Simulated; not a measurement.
# Pt2CdSr2Li2S2H2, a composed functional: a self-consistent calculation at fixed positions

Program: an electronic-structure code (development build), plane waves with its own PAW datasets. The cell is a stack of two films. It was generated, and needn't be a real material.

## Input

Lengths are in Å, energies in eV and positions fractional. Keys for the starting density, mixing and convergence are left out.

```yaml
crystal:
  lattice:
    - [4.249758, -0.008532, -0.069239]
    - [-1.128703, -5.726028, 0.064201]
    - [-0.153672, -0.073995, 9.656442]
  atoms:
    - { symbol: Pt, position: [0.955084, 0.764946, 0.315268] }
    - { symbol: Pt, position: [0.796516, 0.467317, 0.081324] }
    - { symbol: Cd, position: [0.522724, 0.902363, 0.46754] }
    - { symbol: Sr, position: [0.518861, 0.907191, 0.099858] }
    - { symbol: Sr, position: [0.247332, 0.319722, 0.304443] }
    - { symbol: Li, position: [0.127287, 0.712148, 0.90559] }
    - { symbol: Li, position: [0.146729, 0.199759, 0.888833] }
    - { symbol: S, position: [0.090802, 0.463313, 0.680648] }
    - { symbol: S, position: [0.647438, 0.950195, 0.894653] }
    - { symbol: H, position: [0.603234, 0.949754, 0.750911] }
    - { symbol: H, position: [0.735351, 0.447463, 0.678989] }
kpoints:
  mp_grid: { grid: [4, 3, 2], shift: [0.0, 0.5, 0.0] }
magnetization:
  spin_polarized: false
scf:
  occupations: { method: fermi_dirac }
  lower_state_search: "off"
hamiltonian:
  pseudopotentials: { kind: paw }
  xc: { exchange: r2scan, correlation: pbesol }
basis:
  ecutwfc: 500
```

## Result

- Free energy: -42763.5564 eV per cell, -3887.5960 eV per atom (its zero depends on the PAW datasets)
- Energy extrapolated to zero smearing: -42763.5085 eV per cell
- Valence electrons: 96
- k-points at the start of the run: 14
- Spin: not polarised

Electrons near each atom are the smooth valence density's integral over a sphere (radii in Å: Pt 1.40, Cd 1.40, Sr 1.40, Li 1.40, S 1.32, H 0.66). The spheres may overlap, only waves up to 11 Å⁻¹ are summed, and the values aren't ionic charges.

| Atom | Electrons |
|---|---|
| Pt 1 | 17.02 |
| Pt 2 | 16.96 |
| Cd 3 | 18.73 |
| Sr 4 | 8.59 |
| Sr 5 | 8.03 |
| Li 6 | 2.88 |
| Li 7 | 2.68 |
| S 8 | 5.32 |
| S 9 | 5.94 |
| H 10 | 0.71 |
| H 11 | 0.63 |

Long-wave Fourier components of the smooth valence density, as its integral over the cell times exp(-iG·r), in electrons:

| h k l | d, Å | Re | Im |
|---|---|---|---|
| 0 0 1 | 9.652 | -0.22 | -28.2 |
| 0 1 0 | 5.728 | 3.72 | 20.3 |
| 0 1 1 | 4.960 | -4.90 | -9.91 |
| 0 1 -1 | 4.892 | -26.3 | -12.2 |
| 0 0 2 | 4.826 | 8.10 | 7.13 |
| 1 0 0 | 4.170 | -1.40 | 12.8 |
| 1 0 -1 | 3.868 | 1.60 | 15.0 |
| 1 0 1 | 3.789 | 13.0 | 5.82 |
| 1 -1 0 | 3.727 | -16.0 | -1.12 |
| 0 1 2 | 3.720 | -0.52 | 21.2 |
| 0 1 -2 | 3.662 | 20.7 | -13.2 |
| 1 -1 -1 | 3.519 | 12.2 | -6.86 |
| 1 -1 1 | 3.436 | -14.6 | -15.4 |
| 0 0 3 | 3.217 | 3.47 | -13.2 |

This state isn't known to be the ground state.
